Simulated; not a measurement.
# La2O6Mn2, a composed functional: a self-consistent calculation at fixed positions

Program: an electronic-structure code (development build), plane waves with its own PAW datasets. The cell is strained, with displaced atoms. It was generated, and needn't be a real material.

## Input

Lengths are in Å, energies in eV and positions fractional. Keys for the starting density, mixing and convergence are left out.

```yaml
crystal:
  lattice:
    - [3.85548, 0.021778, -3.858044]
    - [0.019902, 3.891093, -0.001875]
    - [3.903941, 0.018027, 3.906505]
  atoms:
    - { symbol: La, position: [0.995222, 0.018627, 0.045804] }
    - { symbol: La, position: [0.4727, 0.017077, 0.493509] }
    - { symbol: O, position: [0.240541, 0.509327, 0.234059] }
    - { symbol: O, position: [0.754024, 0.481358, 0.750394] }
    - { symbol: O, position: [0.208628, 0.489897, 0.713861] }
    - { symbol: O, position: [0.704901, 0.426272, 0.23755] }
    - { symbol: O, position: [0.00625, 0.951206, 0.499345] }
    - { symbol: O, position: [0.483142, 0.001195, 0.015602] }
    - { symbol: Mn, position: [0.003814, 0.478333, 0.512685], spin: 4.5 }
    - { symbol: Mn, position: [0.504477, 0.508609, 0.003649], spin: 4.5 }
kpoints:
  mp_grid: { grid: [4, 5, 3], shift: [0.0, 0.0, 0.0] }
magnetization:
  spin_polarized: true
scf:
  occupations: { method: gaussian, width: 0.0869 }
hamiltonian:
  pseudopotentials: { kind: paw }
  xc: { exchange: r2scan, correlation: pbesol }
basis:
  ecutwfc: 500
```

## Result

- Free energy: -23797.1673 eV per cell, -2379.7167 eV per atom (its zero depends on the PAW datasets)
- Energy extrapolated to zero smearing: -23797.1628 eV per cell
- Valence electrons: 88
- k-points at the start of the run: 31
- Spin: collinear
- Total spin moment of the cell: about 8.0 μB

Electrons near each atom are the smooth valence density's integral over a sphere (radii in Å: La 1.40, O 0.95, Mn 1.40). The spheres may overlap, only waves up to 11 Å⁻¹ are summed, and the values aren't ionic charges. The spin moments are the program's own, from other spheres that don't overlap.

| Atom | Electrons | Spin moment, μB |
|---|---|---|
| La 1 | 8.12 | 0.03 |
| La 2 | 8.10 | 0.03 |
| O 3 | 5.81 | 0.05 |
| O 4 | 5.78 | 0.06 |
| O 5 | 5.96 | 0.07 |
| O 6 | 5.87 | 0.06 |
| O 7 | 5.82 | 0.05 |
| O 8 | 5.79 | 0.05 |
| Mn 9 | 16.48 | 2.68 |
| Mn 10 | 15.82 | 3.12 |

Long-wave Fourier components of the smooth valence density, as its integral over the cell times exp(-iG·r), in electrons:

| h k l | d, Å | Re | Im |
|---|---|---|---|
| 0 0 1 | 5.523 | -0.52 | -2.45 |
| 1 0 0 | 5.454 | 0.47 | -1.85 |
| 0 1 0 | 3.891 | -21.9 | -3.69 |
| 1 0 -1 | 3.882 | -22.4 | -0.42 |
| 1 0 1 | 3.879 | -23.5 | 5.24 |
| 0 1 1 | 3.191 | -0.89 | -2.42 |
| 1 1 0 | 3.179 | 2.07 | -0.94 |
| 0 1 -1 | 3.171 | 1.17 | 3.32 |
| 1 -1 0 | 3.156 | -2.99 | -0.75 |
| 1 1 1 | 2.761 | 19.6 | -7.42 |
| 0 0 2 | 2.761 | 17.6 | -7.81 |
| 1 1 -1 | 2.750 | 16.7 | 3.18 |
| 1 -1 -1 | 2.747 | 17.4 | 1.79 |
| 1 -1 1 | 2.733 | 17.6 | -1.31 |

This state isn't known to be the ground state.
